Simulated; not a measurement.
# Sr2In2Hg2Se8, r2SCAN: a self-consistent calculation at fixed positions

Program: an electronic-structure code (development build), plane waves with its own PAW datasets. The cell is a known structure type with other elements put in, then strained and with its atoms displaced. It was generated, and needn't be a real material.

## Input

Lengths are in Å, energies in eV and positions fractional. Keys for the starting density, mixing and convergence are left out.

```yaml
crystal:
  lattice:
    - [-10.963733, -0.102296, -0.048969]
    - [-0.035718, -5.544243, 3.316791]
    - [0.06571, 5.550814, 3.327429]
  atoms:
    - { symbol: Sr, position: [0.007947, 0.25691, 0.260556] }
    - { symbol: Sr, position: [0.490872, 0.248663, 0.275102] }
    - { symbol: In, position: [0.763144, 0.556541, 0.950453] }
    - { symbol: In, position: [0.249409, 0.965399, 0.543735] }
    - { symbol: Hg, position: [0.757918, 0.870688, 0.525676] }
    - { symbol: Hg, position: [0.268079, 0.548154, 0.877706] }
    - { symbol: Se, position: [0.91979, 0.723318, 0.181408] }
    - { symbol: Se, position: [0.068485, 0.182159, 0.721529] }
    - { symbol: Se, position: [0.58818, 0.711108, 0.174161] }
    - { symbol: Se, position: [0.43415, 0.187043, 0.713374] }
    - { symbol: Se, position: [0.756979, 0.150149, 0.959721] }
    - { symbol: Se, position: [0.245814, 0.96782, 0.108784] }
    - { symbol: Se, position: [0.750162, 0.397825, 0.535159] }
    - { symbol: Se, position: [0.252697, 0.551171, 0.434831] }
kpoints:
  mp_grid: { grid: [2, 3, 3], shift: [0.5, 0.0, 0.0] }
magnetization:
  spin_polarized: false
scf:
  occupations: { method: cold, width: 0.0231 }
  lower_state_search: "off"
hamiltonian:
  pseudopotentials: { kind: paw }
  xc: r2scan
basis:
  ecutwfc: 500
```

## Result

- Free energy: -89824.1560 eV per cell, -6416.0111 eV per atom (its zero depends on the PAW datasets)
- Energy extrapolated to zero smearing: -89824.1559 eV per cell
- Valence electrons: 214
- k-points at the start of the run: 9
- Spin: not polarised

Electrons near each atom are the smooth valence density's integral over a sphere (radii in Å: Sr 1.40, In 1.40, Hg 1.40, Se 1.40). The spheres may overlap, only waves up to 11 Å⁻¹ are summed, and the values aren't ionic charges.

| Atom | Electrons |
|---|---|
| Sr 1 | 7.96 |
| Sr 2 | 7.96 |
| In 3 | 12.02 |
| In 4 | 11.69 |
| Hg 5 | 18.56 |
| Hg 6 | 18.56 |
| Se 7 | 15.30 |
| Se 8 | 15.07 |
| Se 9 | 15.12 |
| Se 10 | 15.08 |
| Se 11 | 15.03 |
| Se 12 | 15.12 |
| Se 13 | 15.10 |
| Se 14 | 15.11 |

Long-wave Fourier components of the smooth valence density, as its integral over the cell times exp(-iG·r), in electrons:

| h k l | d, Å | Re | Im |
|---|---|---|---|
| 1 0 0 | 10.962 | 0.98 | 1.99 |
| 0 0 1 | 5.705 | -1.89 | 0.29 |
| 0 1 0 | 5.695 | -1.48 | -2.36 |
| 0 1 -1 | 5.547 | -42.1 | 4.09 |
| 2 0 0 | 5.481 | -63.8 | 7.28 |
| 1 0 -1 | 5.096 | -9.98 | 3.24 |
| 1 1 0 | 5.058 | -3.36 | -2.70 |
| 1 -1 0 | 5.050 | 10.0 | -3.87 |
| 1 0 1 | 5.025 | 11.2 | 0.33 |
| 1 1 -1 | 4.987 | 15.2 | -12.1 |
| 1 -1 1 | 4.913 | -14.8 | -5.06 |
| 2 0 -1 | 3.987 | 10.5 | 18.7 |
| 2 1 0 | 3.953 | 8.38 | -27.8 |
| 2 -1 0 | 3.946 | 10.9 | 20.8 |

This state isn't known to be the ground state.
